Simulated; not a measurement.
# SrCd2Ge2Hg, LDA: a self-consistent calculation at fixed positions

Program: an electronic-structure code (development build), plane waves with its own PAW datasets. The cell is a crystal's, with a point defect. It was generated, and needn't be a real material.

## Input

Lengths are in Å, energies in eV and positions fractional. Keys for the starting density, mixing and convergence are left out.

```yaml
crystal:
  lattice:
    - [2.312401, 4.150175, -0.045358]
    - [-2.336479, 4.164077, -0.025456]
    - [-0.033059, -0.067911, 7.97513]
  atoms:
    - { symbol: Sr, position: [0.983842, 0.00179, 0.989215] }
    - { symbol: Cd, position: [0.315465, 0.391359, 0.644898] }
    - { symbol: Cd, position: [0.679802, 0.738538, 0.377457] }
    - { symbol: Ge, position: [0.400516, 0.352255, 0.293615] }
    - { symbol: Ge, position: [0.649442, 0.683516, 0.761829] }
    - { symbol: Hg, position: [0.06178, 0.95565, 0.446242] }
kpoints:
  mp_grid: { grid: [5, 5, 3], shift: [0.5, 0.0, 0.5] }
magnetization:
  spin_polarized: false
scf:
  occupations: { method: fermi_dirac, width: 0.0534 }
  lower_state_search: "off"
hamiltonian:
  pseudopotentials: { kind: paw }
  xc: lda
basis:
  ecutwfc: 420
```

## Result

- Free energy: -41633.8463 eV per cell, -6938.9744 eV per atom (its zero depends on the PAW datasets)
- Energy extrapolated to zero smearing: -41633.8318 eV per cell
- Valence electrons: 98
- k-points at the start of the run: 38
- Spin: not polarised

Electrons near each atom are the smooth valence density's integral over a sphere (radii in Å: Sr 1.40, Cd 1.40, Ge 1.40, Hg 1.40). The spheres may overlap, only waves up to 11 Å⁻¹ are summed, and the values aren't ionic charges.

| Atom | Electrons |
|---|---|
| Sr 1 | 7.97 |
| Cd 2 | 18.76 |
| Cd 3 | 18.95 |
| Ge 4 | 12.86 |
| Ge 5 | 12.77 |
| Hg 6 | 18.73 |

Long-wave Fourier components of the smooth valence density, as its integral over the cell times exp(-iG·r), in electrons:

| h k l | d, Å | Re | Im |
|---|---|---|---|
| 0 0 1 | 7.974 | -36.4 | -3.27 |
| 1 1 0 | 4.157 | -2.12 | 7.91 |
| 0 1 0 | 4.068 | -3.90 | 11.2 |
| 1 0 0 | 4.047 | -8.63 | -2.83 |
| 0 0 2 | 3.987 | -6.21 | 18.2 |
| 1 1 -1 | 3.712 | 1.19 | -1.27 |
| 1 1 1 | 3.660 | 5.93 | -9.12 |
| 1 0 -1 | 3.632 | -0.76 | 8.96 |
| 0 1 -1 | 3.625 | 0.63 | 5.14 |
| 0 1 1 | 3.622 | 3.17 | -16.5 |
| 1 0 1 | 3.586 | 7.00 | 4.45 |
| 1 1 -2 | 2.902 | 2.98 | -3.39 |
| 1 0 -2 | 2.863 | 44.8 | -4.79 |
| 1 1 2 | 2.853 | 34.1 | -4.45 |

This state isn't known to be the ground state.
